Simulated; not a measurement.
# SmHg, PBE: a self-consistent calculation at fixed positions

Program: an electronic-structure code (development build), plane waves with its own PAW datasets. The cell is a known structure type with other elements put in, then strained and with its atoms displaced. It was generated, and needn't be a real material.

## Input

Lengths are in Å, energies in eV and positions fractional. Keys for the starting density, mixing and convergence are left out.

```yaml
crystal:
  lattice:
    - [3.777486, -0.007813, -0.004313]
    - [-0.007813, 3.732403, 0.016885]
    - [-0.004313, 0.016885, 3.752614]
  atoms:
    - { symbol: Sm, position: [0.990389, 0.955561, 0.014341] }
    - { symbol: Hg, position: [0.46546, 0.490863, 0.444745] }
kpoints:
  mp_grid: { grid: [5, 5, 5], shift: [0.5, 0.5, 0.0] }
magnetization:
  spin_polarized: false
scf:
  occupations: { method: fermi_dirac }
  lower_state_search: "off"
hamiltonian:
  pseudopotentials: { kind: paw }
  xc: pbe
basis:
  ecutwfc: 420
```

## Result

- Free energy: -22054.4082 eV per cell, -11027.2041 eV per atom (its zero depends on the PAW datasets)
- Energy extrapolated to zero smearing: -22054.0126 eV per cell
- Valence electrons: 36
- k-points at the start of the run: 63
- Spin: not polarised

Electrons near each atom are the smooth valence density's integral over a sphere (radii in Å: Sm 1.40, Hg 1.40). The spheres may overlap, only waves up to 11 Å⁻¹ are summed, and the values aren't ionic charges.

| Atom | Electrons |
|---|---|
| Sm 1 | 13.72 |
| Hg 2 | 18.71 |

Long-wave Fourier components of the smooth valence density, as its integral over the cell times exp(-iG·r), in electrons:

| h k l | d, Å | Re | Im |
|---|---|---|---|
| 1 0 0 | 3.777 | -3.90 | -2.55 |
| 0 0 1 | 3.752 | -3.40 | -5.96 |
| 0 1 0 | 3.732 | -4.60 | 2.04 |
| 1 0 -1 | 2.665 | 18.6 | -0.30 |
| 1 -1 0 | 2.660 | 18.5 | 0.12 |
| 1 0 1 | 2.659 | 17.0 | 5.73 |
| 0 1 1 | 2.658 | 17.7 | 5.82 |
| 1 1 0 | 2.650 | 17.9 | 5.54 |
| 0 1 -1 | 2.634 | 17.6 | -0.43 |
| 1 -1 -1 | 2.179 | -2.62 | 0.86 |
| 1 1 1 | 2.169 | -1.27 | -3.58 |
| 1 -1 1 | 2.162 | -1.89 | -6.00 |
| 1 1 -1 | 2.159 | -3.21 | 3.10 |
| 2 0 0 | 1.889 | 10.9 | 3.51 |

This state isn't known to be the ground state.
